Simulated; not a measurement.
# Fe2As2Mn2, PBE +U: a self-consistent calculation at fixed positions

Program: an electronic-structure code (development build), plane waves with its own PAW datasets. The cell is strained, with displaced atoms. It was generated, and needn't be a real material.

## Input

Lengths are in Å, energies in eV and positions fractional. Keys for the starting density, mixing and convergence are left out.

```yaml
crystal:
  lattice:
    - [3.760527, -0.024058, -0.040502]
    - [-0.024058, 3.771332, 0.015557]
    - [-0.064868, 0.024916, 6.073565]
  atoms:
    - { symbol: Fe, position: [0.004012, 0.008071, 0.99796], spin: 4, spin_axis: [1.0, 0.0, 0.0] }
    - { symbol: Fe, position: [0.500728, 0.500203, 0.993927], spin: 4, spin_axis: [-0.5, 0.86602, 0.0] }
    - { symbol: As, position: [0.996222, 0.499264, 0.744504] }
    - { symbol: As, position: [0.49531, 0.0026, 0.255701] }
    - { symbol: Mn, position: [0.004225, 0.495833, 0.323576], spin: 4.5, spin_axis: [-0.49999, -0.86603, 0.0] }
    - { symbol: Mn, position: [0.48622, 0.994249, 0.667013], spin: 4.5, spin_axis: [1.0, 1.0e-05, 0.0] }
kpoints:
  mp_grid: { grid: [5, 5, 3], shift: [0.5, 0.5, 0.0] }
magnetization:
  noncollinear: true
  spin_orbit: false
scf:
  occupations: { method: fermi_dirac }
hamiltonian:
  pseudopotentials: { kind: paw }
  xc: pbe
  hubbard:
    projectors: all-electron-ortho-atomic
    sites:
      - { species: Fe, l: d, u: 4.77, j: 0.93 }
      - { species: Mn, l: d, u: 6.53, j: 0.94 }
basis:
  ecutwfc: 420
```

## Result

- Free energy: -26463.2910 eV per cell, -4410.5485 eV per atom (its zero depends on the PAW datasets)
- Energy extrapolated to zero smearing: -26463.2744 eV per cell
- Valence electrons: 92
- k-points at the start of the run: 75
- Spin: spinor wavefunctions
- Total spin moment of the cell: about (1.1, -4.1, 0.0) μB

Electrons near each atom are the smooth valence density's integral over a sphere (radii in Å: Fe 1.40, As 1.40, Mn 1.40). The spheres may overlap, only waves up to 11 Å⁻¹ are summed, and the values aren't ionic charges. The spin moments are the program's own, under a smooth weight round each atom that overlaps its neighbours', so an atom can show some of a neighbour's spin and they needn't add up to the total.

| Atom | Electrons | Spin moment (x, y, z), μB |
|---|---|---|
| Fe 1 | 16.05 | -0.59, 2.23, 0.00 |
| Fe 2 | 16.02 | -0.61, 2.28, 0.00 |
| As 3 | 14.61 | 0.00, -0.01, 0.00 |
| As 4 | 14.59 | 0.01, -0.02, 0.00 |
| Mn 5 | 14.15 | 1.05, -3.99, 0.00 |
| Mn 6 | 14.16 | 1.06, -3.98, 0.00 |

Eigenvalues of the Hubbard occupation matrices (spin and orbital together):

- Fe 1 3d: 0.15 0.17 0.17 0.84 0.88 0.94 0.94 0.95 0.95 0.97
- Fe 2 3d: 0.07 0.16 0.17 0.83 0.92 0.94 0.95 0.95 0.95 0.97
- Mn 5 3d: 0.05 0.06 0.06 0.09 0.13 0.98 0.99 0.99 0.99 0.99
- Mn 6 3d: 0.05 0.06 0.07 0.09 0.13 0.98 0.99 0.99 0.99 0.99

Long-wave Fourier components of the smooth valence density, as its integral over the cell times exp(-iG·r), in electrons:

| h k l | d, Å | Re | Im |
|---|---|---|---|
| 0 0 1 | 6.072 | 15.6 | 0.37 |
| 0 1 0 | 3.771 | -0.01 | -0.76 |
| 1 0 0 | 3.760 | 0.05 | -1.64 |
| 1 0 -1 | 3.228 | 0.58 | -1.62 |
| 0 1 1 | 3.215 | -1.28 | -3.19 |
| 0 1 -1 | 3.192 | 0.14 | 1.86 |
| 1 0 1 | 3.166 | 0.56 | 2.24 |
| 0 0 2 | 3.036 | -8.73 | 0.53 |
| 1 -1 0 | 2.679 | -16.3 | -0.34 |
| 1 1 0 | 2.646 | -16.1 | -2.42 |
| 1 -1 -1 | 2.471 | 28.8 | -0.50 |
| 1 1 -1 | 2.434 | 27.9 | -1.09 |
| 1 -1 1 | 2.433 | 29.6 | 1.01 |
| 1 1 1 | 2.417 | 29.9 | 0.55 |

This state isn't known to be the ground state.
